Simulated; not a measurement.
# Li2ZrBiO6, a composed functional: a self-consistent calculation at fixed positions

Program: an electronic-structure code (development build), plane waves with its own PAW datasets. The cell is a known structure type with other elements put in, then strained and with its atoms displaced. It was generated, and needn't be a real material.

## Input

Lengths are in Å, energies in eV and positions fractional. Keys for the starting density, mixing and convergence are left out.

```yaml
crystal:
  lattice:
    - [5.325606, -0.020413, 0.045948]
    - [-2.680481, 4.51327, 0.026972]
    - [-2.62769, 1.562696, 4.5559]
  atoms:
    - { symbol: Li, position: [0.261264, 0.723755, 0.886563] }
    - { symbol: Li, position: [0.797275, 0.254702, 0.279048] }
    - { symbol: Zr, position: [0.067351, 0.023284, 0.981107] }
    - { symbol: Bi, position: [0.474413, 0.449978, 0.494383] }
    - { symbol: O, position: [0.173327, 0.335223, 0.172996] }
    - { symbol: O, position: [0.720282, 0.5969, 0.244866] }
    - { symbol: O, position: [0.38357, 0.876646, 0.216216] }
    - { symbol: O, position: [0.217893, 0.418705, 0.704581] }
    - { symbol: O, position: [0.685422, 0.166924, 0.737647] }
    - { symbol: O, position: [0.9037, 0.764012, 0.724999] }
kpoints:
  mp_grid: { grid: [4, 4, 4], shift: [0.5, 0.5, 0.0] }
magnetization:
  spin_polarized: false
scf:
  occupations: { method: cold, width: 0.0196 }
  lower_state_search: "off"
hamiltonian:
  pseudopotentials: { kind: paw }
  xc: { exchange: r2scan, correlation: pbe }
basis:
  ecutwfc: 500
```

## Result

- Free energy: -20426.4853 eV per cell, -2042.6485 eV per atom (its zero depends on the PAW datasets)
- Energy extrapolated to zero smearing: -20426.4852 eV per cell
- Valence electrons: 69
- k-points at the start of the run: 32
- Spin: not polarised

Electrons near each atom are the smooth valence density's integral over a sphere (radii in Å: Li 1.40, Zr 1.40, Bi 1.40, O 0.95). The spheres may overlap, only waves up to 11 Å⁻¹ are summed, and the values aren't ionic charges.

| Atom | Electrons |
|---|---|
| Li 1 | 4.23 |
| Li 2 | 3.07 |
| Zr 3 | 10.98 |
| Bi 4 | 13.73 |
| O 5 | 5.94 |
| O 6 | 5.71 |
| O 7 | 5.89 |
| O 8 | 5.81 |
| O 9 | 5.79 |
| O 10 | 5.74 |

Long-wave Fourier components of the smooth valence density, as its integral over the cell times exp(-iG·r), in electrons:

| h k l | d, Å | Re | Im |
|---|---|---|---|
| 0 0 1 | 4.561 | -0.06 | 0.34 |
| 1 0 0 | 4.367 | -1.55 | -5.47 |
| 1 -1 -1 | 4.355 | -3.63 | 1.05 |
| 0 1 0 | 4.248 | -7.10 | -3.98 |
| 1 -1 0 | 3.824 | 13.3 | 0.14 |
| 0 1 1 | 3.800 | 17.3 | 5.49 |
| 1 0 -1 | 3.753 | 16.6 | -11.6 |
| 1 0 1 | 2.773 | 9.98 | 0.52 |
| 1 -1 -2 | 2.740 | 9.22 | -1.09 |
| 0 1 -1 | 2.695 | 11.1 | 0.28 |
| 2 -1 -1 | 2.662 | 2.82 | -2.45 |
| 1 -2 -1 | 2.624 | 0.30 | -3.83 |
| 1 1 0 | 2.606 | 5.18 | 2.38 |
| 0 1 2 | 2.362 | -1.66 | 0.26 |

This state isn't known to be the ground state.
